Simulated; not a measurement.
# Ce2Ru4, r2SCAN: a self-consistent calculation at fixed positions

Program: an electronic-structure code (development build), plane waves with its own PAW datasets. The cell is disordered. It was generated, and needn't be a real material.

## Input

Lengths are in Å, energies in eV and positions fractional. Keys for the starting density, mixing and convergence are left out.

```yaml
crystal:
  lattice:
    - [4.854846, 0.872946, -0.509946]
    - [0.237433, 4.693963, 0.469842]
    - [-1.017726, 0.35349, 5.316734]
  atoms:
    - { symbol: Ce, position: [0.623694, 0.798276, 0.904461] }
    - { symbol: Ce, position: [0.295129, 0.827829, 0.317386] }
    - { symbol: Ru, position: [0.037751, 0.380611, 0.376486] }
    - { symbol: Ru, position: [0.167653, 0.533243, 0.866054] }
    - { symbol: Ru, position: [0.596508, 0.243884, 0.384011] }
    - { symbol: Ru, position: [0.024821, 0.080844, 0.784205] }
kpoints:
  mp_grid: { grid: [4, 4, 4], shift: [0.0, 0.5, 0.0] }
magnetization:
  spin_polarized: false
scf:
  occupations: { method: gaussian, width: 0.0432 }
  lower_state_search: standard
hamiltonian:
  pseudopotentials: { kind: paw }
  xc: r2scan
basis:
  ecutwfc: 500
```

## Result

- Free energy: -36740.5959 eV per cell, -6123.4327 eV per atom (its zero depends on the PAW datasets)
- Energy extrapolated to zero smearing: -36740.5934 eV per cell
- Valence electrons: 88
- k-points at the start of the run: 32
- Spin: not polarised

Electrons near each atom are the smooth valence density's integral over a sphere (radii in Å: Ce 1.40, Ru 1.40). The spheres may overlap, only waves up to 11 Å⁻¹ are summed, and the values aren't ionic charges.

| Atom | Electrons |
|---|---|
| Ce 1 | 9.60 |
| Ce 2 | 9.73 |
| Ru 3 | 15.42 |
| Ru 4 | 15.33 |
| Ru 5 | 15.37 |
| Ru 6 | 15.60 |

Long-wave Fourier components of the smooth valence density, as its integral over the cell times exp(-iG·r), in electrons:

| h k l | d, Å | Re | Im |
|---|---|---|---|
| 0 0 1 | 5.085 | -4.25 | 1.80 |
| 1 0 0 | 4.595 | 13.2 | -10.9 |
| 0 1 0 | 4.496 | -4.28 | -10.9 |
| 1 0 -1 | 4.119 | -1.11 | -17.3 |
| 0 1 1 | 3.821 | -7.22 | 22.9 |
| 1 1 0 | 3.758 | 0.72 | 0.65 |
| 1 1 -1 | 3.131 | -2.26 | -0.70 |
| 0 1 -1 | 3.046 | 7.35 | 9.54 |
| 1 0 1 | 2.973 | 6.40 | 6.89 |
| 1 -1 -1 | 2.952 | 20.1 | -7.54 |
| 1 1 1 | 2.925 | -3.20 | 4.15 |
| 1 -1 0 | 2.853 | -10.3 | 13.0 |
| 1 0 -2 | 2.601 | -14.0 | -0.34 |
| 0 0 2 | 2.543 | -8.15 | 33.3 |

This state isn't known to be the ground state.
